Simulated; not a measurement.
# F6YK2Na, PBE: a self-consistent calculation at fixed positions

Program: an electronic-structure code (development build), plane waves with its own PAW datasets. The cell is a known structure type with other elements put in, then strained and with its atoms displaced. It was generated, and needn't be a real material.

## Input

Lengths are in Å, energies in eV and positions fractional. Keys for the starting density, mixing and convergence are left out.

```yaml
crystal:
  lattice:
    - [-0.007249, 4.559735, 4.526788]
    - [4.513261, 0.01119, 4.50835]
    - [4.413574, 4.44161, 0.110876]
  atoms:
    - { symbol: F, position: [0.749672, 0.243282, 0.254007] }
    - { symbol: F, position: [0.252436, 0.752135, 0.244828] }
    - { symbol: F, position: [0.252163, 0.750196, 0.760075] }
    - { symbol: F, position: [0.753523, 0.23471, 0.759763] }
    - { symbol: F, position: [0.241687, 0.245949, 0.765812] }
    - { symbol: F, position: [0.755253, 0.751533, 0.248249] }
    - { symbol: "Y", position: [0.004839, 0.99381, 0.992424] }
    - { symbol: K, position: [0.244363, 0.254244, 0.255389] }
    - { symbol: K, position: [0.745601, 0.752057, 0.7634] }
    - { symbol: Na, position: [0.50407, 0.498063, 0.492911] }
kpoints:
  mp_grid: { grid: [4, 4, 4], shift: [0.5, 0.5, 0.5] }
magnetization:
  spin_polarized: false
scf:
  occupations: { method: fermi_dirac, width: 0.1047 }
  lower_state_search: "off"
hamiltonian:
  pseudopotentials: { kind: paw }
  xc: pbe
basis:
  ecutwfc: 420
```

## Result

- Free energy: -13277.1318 eV per cell, -1327.7132 eV per atom (its zero depends on the PAW datasets)
- Energy extrapolated to zero smearing: -13277.1318 eV per cell
- Valence electrons: 80
- k-points at the start of the run: 32
- Spin: not polarised

Electrons near each atom are the smooth valence density's integral over a sphere (radii in Å: F 0.96, Y 1.40, K 1.40, Na 1.40). The spheres may overlap, only waves up to 11 Å⁻¹ are summed, and the values aren't ionic charges.

| Atom | Electrons |
|---|---|
| F 1 | 6.70 |
| F 2 | 6.70 |
| F 3 | 6.72 |
| F 4 | 6.71 |
| F 5 | 6.70 |
| F 6 | 6.71 |
| Y 7 | 9.03 |
| K 8 | 7.78 |
| K 9 | 7.78 |
| Na 10 | 8.47 |

Long-wave Fourier components of the smooth valence density, as its integral over the cell times exp(-iG·r), in electrons:

| h k l | d, Å | Re | Im |
|---|---|---|---|
| 1 0 0 | 5.221 | 0.69 | -0.02 |
| 1 1 1 | 5.210 | 0.45 | 0.15 |
| 0 1 0 | 5.193 | 1.27 | 0.24 |
| 0 0 1 | 5.040 | 2.00 | -0.09 |
| 1 0 1 | 4.493 | 14.7 | -0.03 |
| 0 1 1 | 4.465 | 14.6 | 2.29 |
| 1 1 0 | 4.460 | 14.6 | 0.06 |
| 2 1 1 | 3.212 | 11.7 | -0.07 |
| 1 -1 0 | 3.206 | 11.7 | 0.91 |
| 1 2 1 | 3.190 | 11.6 | 1.01 |
| 1 1 2 | 3.129 | 11.3 | 0.08 |
| 1 0 -1 | 3.123 | 11.4 | -1.06 |
| 0 1 -1 | 3.120 | 11.5 | -0.34 |
| 2 0 1 | 2.741 | -2.57 | 0.03 |

This state isn't known to be the ground state.
